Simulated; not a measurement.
# Nb3FeO, r2SCAN: a self-consistent calculation at fixed positions

Program: an electronic-structure code (development build), plane waves with its own PAW datasets. The cell is a known structure type with other elements put in, at an estimated volume. It was generated, and needn't be a real material.

## Input

Lengths are in Å, energies in eV and positions fractional. Keys for the starting density, mixing and convergence are left out.

```yaml
crystal:
  lattice:
    - [4.27470163, 0.0, 0.0]
    - [0.0, 4.27470163, 0.0]
    - [0.0, 0.0, 4.27470163]
  atoms:
    - { symbol: Nb, position: [0.5, 0.0, 0.0] }
    - { symbol: Nb, position: [0.0, 0.5, 0.0] }
    - { symbol: Nb, position: [0.0, 0.0, 0.5] }
    - { symbol: Fe, position: [0.5, 0.5, 0.5] }
    - { symbol: O, position: [0.0, 0.0, 0.0] }
kpoints:
  mp_grid: { grid: [4, 4, 4], shift: [0.0, 0.0, 0.0] }
magnetization:
  spin_polarized: false
scf:
  occupations: { method: fermi_dirac }
  lower_state_search: "off"
hamiltonian:
  pseudopotentials: { kind: paw }
  xc: r2scan
basis:
  ecutwfc: 500
```

## Result

- Free energy: -18744.5489 eV per cell, -3748.9098 eV per atom (its zero depends on the PAW datasets)
- Energy extrapolated to zero smearing: -18744.4465 eV per cell
- Valence electrons: 61
- k-points at the start of the run: 10
- Spin: not polarised

Electrons near each atom are the smooth valence density's integral over a sphere (radii in Å: Nb 1.40, Fe 1.40, O 0.95). The spheres may overlap, only waves up to 11 Å⁻¹ are summed, and the values aren't ionic charges.

| Atom | Electrons |
|---|---|
| Nb 1 | 11.37 |
| Nb 2 | 11.37 |
| Nb 3 | 11.37 |
| Fe 4 | 15.42 |
| O 5 | 5.92 |

Long-wave Fourier components of the smooth valence density, as its integral over the cell times exp(-iG·r), in electrons:

| h k l | d, Å | Re | Im |
|---|---|---|---|
| 0 0 1 | 4.275 | 0.69 | 0.00 |
| 0 1 0 | 4.275 | 0.69 | 0.00 |
| 1 0 0 | 4.275 | 0.69 | 0.00 |
| 0 1 1 | 3.023 | 8.96 | 0.00 |
| 0 1 -1 | 3.023 | 8.96 | 0.00 |
| 1 0 1 | 3.023 | 8.96 | 0.00 |
| 1 0 -1 | 3.023 | 8.96 | 0.00 |
| 1 1 0 | 3.023 | 8.96 | 0.00 |
| 1 -1 0 | 3.023 | 8.96 | 0.00 |
| 1 1 1 | 2.468 | -21.9 | 0.00 |
| 1 1 -1 | 2.468 | -21.9 | 0.00 |
| 1 -1 1 | 2.468 | -21.9 | 0.00 |
| 1 -1 -1 | 2.468 | -21.9 | 0.00 |
| 0 0 2 | 2.137 | 24.7 | 0.00 |

This state isn't known to be the ground state.
